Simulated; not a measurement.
# N2La2, B3LYP5: a self-consistent calculation at fixed positions

Program: an electronic-structure code (development build), plane waves with its own PAW datasets. The cell is strained, with displaced atoms. It was generated, and needn't be a real material.

## Input

Lengths are in Å, energies in eV and positions fractional. Keys for the starting density, mixing and convergence are left out.

```yaml
crystal:
  lattice:
    - [-2.591666, 0.027866, 2.752678]
    - [2.533292, 0.07457, 2.694304]
    - [0.046704, 5.265154, 0.102435]
  atoms:
    - { symbol: "N", position: [0.975861, 0.976816, 0.504451] }
    - { symbol: "N", position: [0.500975, 0.498155, 0.979394] }
    - { symbol: La, position: [0.980924, 0.046798, 0.985215] }
    - { symbol: La, position: [0.487331, 0.461936, 0.493369] }
kpoints:
  mp_grid: { grid: [3, 3, 2], shift: [0, 0, 0] }
magnetization:
  spin_polarized: false
scf:
  occupations: { method: fermi_dirac }
hamiltonian:
  pseudopotentials: { kind: paw }
  xc: b3lyp5
basis:
  ecutwfc: 420
```

## Result

The hybrid ran on the mesh above. Its free energy and density were then corrected to a 5×5×4 mesh, by adding the change that a BLYP run showed between the two meshes.

- Free energy: -13293.4007 eV per cell, -3323.3502 eV per atom (its zero depends on the PAW datasets)
- Valence electrons: 32
- k-points at the start of the run: 10
- Spin: not polarised

Electrons near each atom are the smooth valence density's integral over a sphere (radii in Å: N 1.02, La 1.40). The spheres may overlap, only waves up to 11 Å⁻¹ are summed, and the values aren't ionic charges.

| Atom | Electrons |
|---|---|
| N 1 | 4.81 |
| N 2 | 4.83 |
| La 3 | 8.27 |
| La 4 | 8.24 |

Long-wave Fourier components of the smooth valence density, as its integral over the cell times exp(-iG·r), in electrons:

| h k l | d, Å | Re | Im |
|---|---|---|---|
| 0 0 1 | 5.262 | -0.05 | 1.14 |
| 1 0 0 | 3.773 | -0.07 | 0.90 |
| 0 1 0 | 3.689 | -0.12 | -2.31 |
| 1 0 1 | 3.086 | 1.03 | 0.50 |
| 0 1 1 | 3.078 | 0.89 | -0.63 |
| 1 0 -1 | 3.048 | 1.10 | 0.11 |
| 0 1 -1 | 2.966 | 0.55 | -0.93 |
| 1 1 0 | 2.721 | 13.1 | 1.48 |
| 0 0 2 | 2.631 | 12.5 | 1.48 |
| 1 -1 0 | 2.562 | 11.8 | 0.67 |
| 1 1 1 | 2.456 | 0.25 | -1.57 |
| 1 1 -1 | 2.380 | 0.13 | -2.54 |
| 1 -1 -1 | 2.320 | -0.10 | 0.70 |
| 1 -1 1 | 2.287 | -0.27 | 1.61 |

This state isn't known to be the ground state.
